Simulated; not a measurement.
# Se4Ho2Ag2, PBE: a self-consistent calculation at fixed positions

Program: an electronic-structure code (development build), plane waves with its own PAW datasets. The cell is a known structure type with other elements put in, then strained and with its atoms displaced. It was generated, and needn't be a real material.

## Input

Lengths are in Å, energies in eV and positions fractional. Keys for the starting density, mixing and convergence are left out.

```yaml
crystal:
  lattice:
    - [-0.160788, 8.118453, 0.050618]
    - [7.972009, -0.160788, -0.006553]
    - [3.910703, 3.939495, -6.039304]
  atoms:
    - { symbol: Se, position: [0.770844, 0.760496, 0.467592] }
    - { symbol: Se, position: [0.528105, 0.027621, 0.958543] }
    - { symbol: Ho, position: [0.007515, 0.006879, 0.996243] }
    - { symbol: Ho, position: [0.75804, 0.252124, 0.490477] }
    - { symbol: Ag, position: [0.539901, 0.537338, 0.91554] }
    - { symbol: Ag, position: [0.290485, 0.782754, 0.421588] }
    - { symbol: Se, position: [0.212756, 0.225024, 0.537] }
    - { symbol: Se, position: [0.986479, 0.480512, 0.042978] }
kpoints:
  mp_grid: { grid: [3, 3, 3], shift: [0.5, 0.5, 0.5] }
magnetization:
  spin_polarized: false
scf:
  occupations: { method: gaussian, width: 0.2175 }
  lower_state_search: "off"
hamiltonian:
  pseudopotentials: { kind: paw }
  xc: pbe
basis:
  ecutwfc: 420
```

## Result

- Free energy: -59692.2055 eV per cell, -7461.5257 eV per atom (its zero depends on the PAW datasets)
- Energy extrapolated to zero smearing: -59691.5394 eV per cell
- Valence electrons: 144
- k-points at the start of the run: 14
- Spin: not polarised

Electrons near each atom are the smooth valence density's integral over a sphere (radii in Å: Se 1.40, Ho 1.40, Ag 1.40). The spheres may overlap, only waves up to 11 Å⁻¹ are summed, and the values aren't ionic charges.

| Atom | Electrons |
|---|---|
| Se 1 | 14.85 |
| Se 2 | 14.83 |
| Ho 3 | 18.73 |
| Ho 4 | 18.76 |
| Ag 5 | 17.72 |
| Ag 6 | 17.69 |
| Se 7 | 14.81 |
| Se 8 | 14.84 |

Long-wave Fourier components of the smooth valence density, as its integral over the cell times exp(-iG·r), in electrons:

| h k l | d, Å | Re | Im |
|---|---|---|---|
| 1 0 0 | 6.782 | 3.99 | 9.37 |
| 1 0 1 | 6.703 | -1.12 | -10.9 |
| 0 1 1 | 6.662 | 9.27 | 0.14 |
| 0 1 0 | 6.654 | 8.15 | -2.65 |
| 0 0 1 | 6.061 | -0.62 | 0.18 |
| 1 -1 0 | 5.802 | -0.04 | 1.92 |
| 1 1 1 | 5.574 | -0.15 | 3.64 |
| 1 -1 -1 | 4.212 | 7.79 | -18.0 |
| 1 -1 1 | 4.170 | 8.23 | 15.5 |
| 1 1 0 | 4.119 | 9.24 | -16.9 |
| 1 1 2 | 4.087 | 7.05 | 16.3 |
| 2 0 1 | 4.056 | 112 | -1.81 |
| 0 2 1 | 3.984 | 112 | 2.17 |
| 1 0 -1 | 3.635 | 3.70 | 13.3 |

This state isn't known to be the ground state.
